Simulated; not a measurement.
# Hf2Si2Se2, r2SCAN: a self-consistent calculation at fixed positions

Program: an electronic-structure code (development build), plane waves with its own PAW datasets. The cell is strained, with displaced atoms. It was generated, and needn't be a real material.

## Input

Lengths are in Å, energies in eV and positions fractional. Keys for the starting density, mixing and convergence are left out.

```yaml
crystal:
  lattice:
    - [3.635504, 0.047497, 0.023]
    - [0.047497, 3.657261, 0.007643]
    - [0.052716, 0.017518, 8.336894]
  atoms:
    - { symbol: Hf, position: [0.951902, 0.535796, 0.265956] }
    - { symbol: Hf, position: [0.503453, 0.023436, 0.730558] }
    - { symbol: Si, position: [0.962528, 0.978007, 0.037653] }
    - { symbol: Si, position: [0.476285, 0.515451, 0.001108] }
    - { symbol: Se, position: [0.048935, 0.516612, 0.635927] }
    - { symbol: Se, position: [0.505769, 0.949558, 0.410393] }
kpoints:
  mp_grid: { grid: [5, 5, 2], shift: [0.5, 0.5, 0.0] }
magnetization:
  spin_polarized: false
scf:
  occupations: { method: fermi_dirac }
  lower_state_search: "off"
hamiltonian:
  pseudopotentials: { kind: paw }
  xc: r2scan
basis:
  ecutwfc: 500
```

## Result

- Free energy: -43705.4112 eV per cell, -7284.2352 eV per atom (its zero depends on the PAW datasets)
- Energy extrapolated to zero smearing: -43705.3867 eV per cell
- Valence electrons: 92
- k-points at the start of the run: 26
- Spin: not polarised

Electrons near each atom are the smooth valence density's integral over a sphere (radii in Å: Hf 1.40, Si 1.40, Se 1.40). The spheres may overlap, only waves up to 11 Å⁻¹ are summed, and the values aren't ionic charges.

| Atom | Electrons |
|---|---|
| Hf 1 | 24.06 |
| Hf 2 | 23.99 |
| Si 3 | 3.54 |
| Si 4 | 3.44 |
| Se 5 | 15.37 |
| Se 6 | 15.34 |

Long-wave Fourier components of the smooth valence density, as its integral over the cell times exp(-iG·r), in electrons:

| h k l | d, Å | Re | Im |
|---|---|---|---|
| 0 0 1 | 8.336 | -21.3 | 2.41 |
| 0 0 2 | 4.168 | -32.5 | -3.00 |
| 0 1 0 | 3.656 | -0.28 | 7.02 |
| 1 0 0 | 3.634 | -1.44 | 3.12 |
| 0 1 1 | 3.353 | 5.72 | 17.6 |
| 1 0 1 | 3.347 | 11.1 | -20.3 |
| 0 1 -1 | 3.344 | -10.2 | -24.8 |
| 1 0 -1 | 3.316 | -5.09 | 23.2 |
| 0 0 3 | 2.779 | 21.9 | -4.84 |
| 1 0 2 | 2.756 | -9.62 | -16.9 |
| 0 1 2 | 2.754 | 2.38 | 11.8 |
| 0 1 -2 | 2.743 | 8.52 | -11.4 |
| 1 0 -2 | 2.722 | -1.04 | 7.86 |
| 1 1 0 | 2.612 | -48.5 | 2.95 |

This state isn't known to be the ground state.
